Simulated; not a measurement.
# TiS2, HSE06: a self-consistent calculation at fixed positions

Program: an electronic-structure code (development build), plane waves with its own PAW datasets. The cell is a known structure type with other elements put in, then strained and with its atoms displaced. It was generated, and needn't be a real material.

## Input

Lengths are in Å, energies in eV and positions fractional. Keys for the starting density, mixing and convergence are left out.

```yaml
crystal:
  lattice:
    - [0.013113, 3.02163, 2.872702]
    - [2.990559, 0.011446, 2.874369]
    - [3.013106, 3.045844, -0.011101]
  atoms:
    - { symbol: Ti, position: [0.991182, 0.984041, 0.031791], spin: 1.0 }
    - { symbol: S, position: [0.161564, 0.288911, 0.277891] }
    - { symbol: S, position: [0.701755, 0.744492, 0.75594] }
kpoints:
  mp_grid: { grid: [3, 3, 3], shift: [0, 0, 0] }
magnetization:
  spin_polarized: true
scf:
  occupations: { method: fermi_dirac }
hamiltonian:
  pseudopotentials: { kind: paw }
  xc: hse06
basis:
  ecutwfc: 420
```

## Result

The hybrid ran on the mesh above. Its free energy and density were then corrected to a 5×5×5 mesh, by adding the change that a PBE run showed between the two meshes.

- Free energy: -4306.7433 eV per cell, -1435.5811 eV per atom (its zero depends on the PAW datasets)
- Valence electrons: 24
- k-points at the start of the run: 14
- Spin: collinear, with every site's spin moment under 0.01 μB

Electrons near each atom are the smooth valence density's integral over a sphere (radii in Å: Ti 1.40, S 1.32). The spheres may overlap, only waves up to 11 Å⁻¹ are summed, and the values aren't ionic charges.

| Atom | Electrons |
|---|---|
| Ti 1 | 10.85 |
| S 2 | 5.47 |
| S 3 | 5.45 |

Long-wave Fourier components of the smooth valence density, as its integral over the cell times exp(-iG·r), in electrons:

| h k l | d, Å | Re | Im |
|---|---|---|---|
| 0 0 1 | 3.446 | 7.33 | -1.52 |
| 1 1 1 | 3.428 | 8.40 | -0.21 |
| 0 1 0 | 3.412 | 6.94 | 0.87 |
| 1 0 0 | 3.410 | 8.59 | 0.79 |
| 1 0 1 | 3.028 | 2.03 | -2.83 |
| 0 1 1 | 2.995 | 2.03 | 0.40 |
| 1 1 0 | 2.879 | 2.15 | -0.53 |
| 1 1 2 | 2.142 | 7.19 | -1.03 |
| 1 -1 0 | 2.117 | 6.83 | 0.77 |
| 0 1 -1 | 2.091 | 6.74 | 1.49 |
| 2 1 1 | 2.082 | 6.67 | 1.22 |
| 1 0 -1 | 2.079 | 6.52 | 2.24 |
| 1 2 1 | 2.072 | 6.82 | 0.49 |
| 1 0 2 | 1.824 | 3.82 | -1.50 |

This state isn't known to be the ground state. A hybrid can settle in a wrong state on a partly filled d or f shell, so these values are doubtful.
